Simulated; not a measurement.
# In2Sb2Eu, a composed functional: a self-consistent calculation at fixed positions

Program: an electronic-structure code (development build), plane waves with its own PAW datasets. The cell is a known structure type with other elements put in, at an estimated volume. It was generated, and needn't be a real material.

## Input

Lengths are in Å, energies in eV and positions fractional. Keys for the starting density, mixing and convergence are left out.

```yaml
crystal:
  lattice:
    - [4.89215899, 0.0, 0.0]
    - [-2.44607999, 4.23673488, 0.0]
    - [0.0, 0.0, 8.04835698]
  atoms:
    - { symbol: In, position: [0.3333, 0.6667, 0.6308] }
    - { symbol: In, position: [0.6667, 0.3333, 0.3692] }
    - { symbol: Sb, position: [0.6667, 0.3333, 0.7471] }
    - { symbol: Sb, position: [0.3333, 0.6667, 0.2529] }
    - { symbol: Eu, position: [0.0, 0.0, 0.0] }
kpoints:
  mp_grid: { grid: [4, 4, 3], shift: [0.0, 0.0, 0.5] }
magnetization:
  spin_polarized: false
scf:
  occupations: { method: fermi_dirac }
  lower_state_search: standard
hamiltonian:
  pseudopotentials: { kind: paw }
  xc: { exchange: r2scan, correlation: pbesol }
basis:
  ecutwfc: 500
```

## Result

- Free energy: -33044.1995 eV per cell, -6608.8399 eV per atom (its zero depends on the PAW datasets)
- Energy extrapolated to zero smearing: -33044.1010 eV per cell
- Valence electrons: 73
- k-points at the start of the run: 26 (the crystal's symmetry wasn't imposed)
- Spin: not polarised

Electrons near each atom are the smooth valence density's integral over a sphere (radii in Å: In 1.40, Sb 1.40, Eu 1.40). The spheres may overlap, only waves up to 11 Å⁻¹ are summed, and the values aren't ionic charges.

| Atom | Electrons |
|---|---|
| In 1 | 11.39 |
| In 2 | 11.39 |
| Sb 3 | 13.15 |
| Sb 4 | 13.15 |
| Eu 5 | 14.64 |

Long-wave Fourier components of the smooth valence density, as its integral over the cell times exp(-iG·r), in electrons:

| h k l | d, Å | Re | Im |
|---|---|---|---|
| 0 0 1 | 8.048 | -1.34 | 0.00 |
| 0 1 0 | 4.237 | -8.61 | 0.00 |
| 1 -1 0 | 4.237 | -8.63 | 0.00 |
| 1 0 0 | 4.237 | -8.61 | 0.00 |
| 0 0 2 | 4.024 | -11.4 | 0.00 |
| 0 1 1 | 3.749 | 24.5 | 0.00 |
| 0 1 -1 | 3.749 | 10.8 | 0.00 |
| 1 -1 1 | 3.749 | 24.5 | 0.00 |
| 1 -1 -1 | 3.749 | 10.8 | 0.00 |
| 1 0 1 | 3.749 | 10.8 | 0.00 |
| 1 0 -1 | 3.749 | 24.5 | 0.00 |
| 0 1 2 | 2.918 | 30.8 | 0.00 |
| 0 1 -2 | 2.918 | 6.40 | 0.00 |
| 1 -1 2 | 2.918 | 30.8 | 0.00 |

This state isn't known to be the ground state.
